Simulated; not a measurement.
# Co2As2, r2SCAN +U: a self-consistent calculation at fixed positions

Program: an electronic-structure code (development build), plane waves with its own PAW datasets. The cell is a known structure type with other elements put in, at an estimated volume. It was generated, and needn't be a real material.

## Input

Lengths are in Å, energies in eV and positions fractional. Keys for the starting density, mixing and convergence are left out.

```yaml
crystal:
  lattice:
    - [5.00207354, 2.50103677, 2.50103677]
    - [2.50103677, 5.00207354, 2.50103677]
    - [2.50103677, 2.50103677, 5.00207354]
  atoms:
    - { symbol: Co, position: [0.0, 0.0, 0.0], spin: 4.0 }
    - { symbol: Co, position: [0.5, 0.5, 0.5], spin: 4.0 }
    - { symbol: As, position: [0.25, 0.25, 0.25] }
    - { symbol: As, position: [0.75, 0.75, 0.75] }
kpoints:
  mp_grid: { grid: [6, 6, 6], shift: [0.5, 0.5, 0.5] }
magnetization:
  spin_polarized: true
scf:
  occupations: { method: gaussian, width: 0.0348 }
hamiltonian:
  pseudopotentials: { kind: paw }
  xc: r2scan
  hubbard:
    projectors: all-electron-ortho-atomic
    sites: [{ species: Co, l: d, u_eff: 4.14 }]
basis:
  ecutwfc: 500
```

## Result

- Free energy: -19988.0561 eV per cell, -4997.0140 eV per atom (its zero depends on the PAW datasets)
- Energy extrapolated to zero smearing: -19988.0553 eV per cell
- Valence electrons: 64
- k-points at the start of the run: 108 (the crystal's symmetry wasn't imposed)
- Spin: collinear
- Total spin moment of the cell: about 3.2 μB

Electrons near each atom are the smooth valence density's integral over a sphere (radii in Å: Co 1.39, As 1.40). The spheres may overlap, only waves up to 11 Å⁻¹ are summed, and the values aren't ionic charges. The spin moments are the program's own, from other spheres that don't overlap.

| Atom | Electrons | Spin moment, μB |
|---|---|---|
| Co 1 | 16.62 | 1.84 |
| Co 2 | 16.62 | 1.84 |
| As 3 | 14.26 | -0.19 |
| As 4 | 14.26 | -0.19 |

Long-wave Fourier components of the smooth valence density, as the integral over the cell of the density times exp(-iG·r), in electrons:

| h k l | d, Å | Re | Im |
|---|---|---|---|
| 0 1 1 | 2.888 | 5.07 | 0.00 |
| 1 0 1 | 2.888 | 5.08 | 0.00 |
| 1 1 0 | 2.888 | 5.08 | 0.00 |
| 2 2 2 | 2.888 | 5.07 | 0.00 |
| 1 1 2 | 2.501 | 40.3 | 0.00 |
| 1 2 1 | 2.501 | 40.3 | 0.00 |
| 2 1 1 | 2.501 | 40.0 | 0.00 |
| 1 0 -1 | 1.768 | 29.7 | 0.00 |
| 1 -1 0 | 1.768 | 29.7 | 0.00 |
| 2 3 3 | 1.768 | 29.6 | 0.00 |
| 3 2 3 | 1.768 | 29.7 | 0.00 |
| 0 1 -1 | 1.768 | 29.6 | 0.00 |
| 3 3 2 | 1.768 | 29.7 | 0.00 |
| 0 0 2 | 1.508 | 4.24 | 0.00 |

A later search on this cell and these settings reached a state 4.1 meV per atom lower, so the state above isn't the ground state.
